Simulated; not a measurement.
# F4Cl4Sn4, LDA with spin-orbit coupling: a self-consistent calculation at fixed positions

Program: an electronic-structure code (development build), plane waves with its own PAW datasets. The cell is strained, with displaced atoms. It was generated, and needn't be a real material.

## Input

Lengths are in Å, energies in eV and positions fractional. Keys for the starting density, mixing and convergence are left out.

```yaml
crystal:
  lattice:
    - [6.159035, 0.055648, -0.009677]
    - [0.039652, 4.400158, 0.031517]
    - [-0.016012, 0.073185, 10.021574]
  atoms:
    - { symbol: F, position: [0.341041, 0.289029, 0.536302] }
    - { symbol: F, position: [0.085319, 0.733925, 0.018388] }
    - { symbol: F, position: [0.873009, 0.229444, 0.991204] }
    - { symbol: F, position: [0.596049, 0.747716, 0.475227] }
    - { symbol: Cl, position: [0.414276, 0.260268, 0.865544] }
    - { symbol: Cl, position: [0.069344, 0.78733, 0.348583] }
    - { symbol: Cl, position: [0.877953, 0.286116, 0.621525] }
    - { symbol: Cl, position: [0.57538, 0.757053, 0.109093] }
    - { symbol: Sn, position: [0.196614, 0.265267, 0.094531] }
    - { symbol: Sn, position: [0.326071, 0.784259, 0.608364] }
    - { symbol: Sn, position: [0.723452, 0.314013, 0.398545] }
    - { symbol: Sn, position: [0.770374, 0.755225, 0.927691] }
kpoints:
  mp_grid: { grid: [3, 4, 2], shift: [0.5, 0.5, 0.5] }
magnetization:
  noncollinear: true
  spin_orbit: true
scf:
  occupations: { method: fermi_dirac }
hamiltonian:
  pseudopotentials: { kind: paw_fr }
  xc: lda
basis:
  ecutwfc: 420
```

## Result

- Free energy: -30884.4527 eV per cell, -2573.7044 eV per atom (its zero depends on the PAW datasets)
- Energy extrapolated to zero smearing: -30884.4527 eV per cell
- Valence electrons: 112
- k-points at the start of the run: 12
- Spin: spinor wavefunctions, with every site's spin moment under 0.01 μB

Electrons near each atom are the smooth valence density's integral over a sphere (radii in Å: F 0.96, Cl 1.28, Sn 1.40). The spheres may overlap, only waves up to 11 Å⁻¹ are summed, and the values aren't ionic charges.

| Atom | Electrons |
|---|---|
| F 1 | 6.64 |
| F 2 | 6.69 |
| F 3 | 6.67 |
| F 4 | 6.69 |
| Cl 5 | 6.15 |
| Cl 6 | 6.11 |
| Cl 7 | 6.18 |
| Cl 8 | 6.33 |
| Sn 9 | 11.96 |
| Sn 10 | 11.95 |
| Sn 11 | 12.02 |
| Sn 12 | 12.33 |

Long-wave Fourier components of the smooth valence density, as its integral over the cell times exp(-iG·r), in electrons:

| h k l | d, Å | Re | Im |
|---|---|---|---|
| 0 0 1 | 10.021 | 2.98 | -1.04 |
| 1 0 0 | 6.158 | -1.38 | 2.60 |
| 1 0 -1 | 5.255 | 13.2 | 7.49 |
| 1 0 1 | 5.239 | 17.8 | -3.94 |
| 0 0 2 | 5.010 | 39.6 | -3.44 |
| 0 1 0 | 4.399 | -3.98 | 0.79 |
| 0 1 1 | 4.050 | -1.66 | 3.61 |
| 0 1 -1 | 4.007 | 7.23 | -0.47 |
| 1 0 -2 | 3.893 | 29.1 | 4.21 |
| 1 0 2 | 3.880 | -28.0 | 5.64 |
| 1 1 0 | 3.611 | -1.39 | -7.64 |
| 1 -1 0 | 3.550 | 2.62 | 1.58 |
| 1 1 1 | 3.408 | -19.3 | 7.16 |
| 1 1 -1 | 3.386 | -18.7 | 9.33 |

This state isn't known to be the ground state.
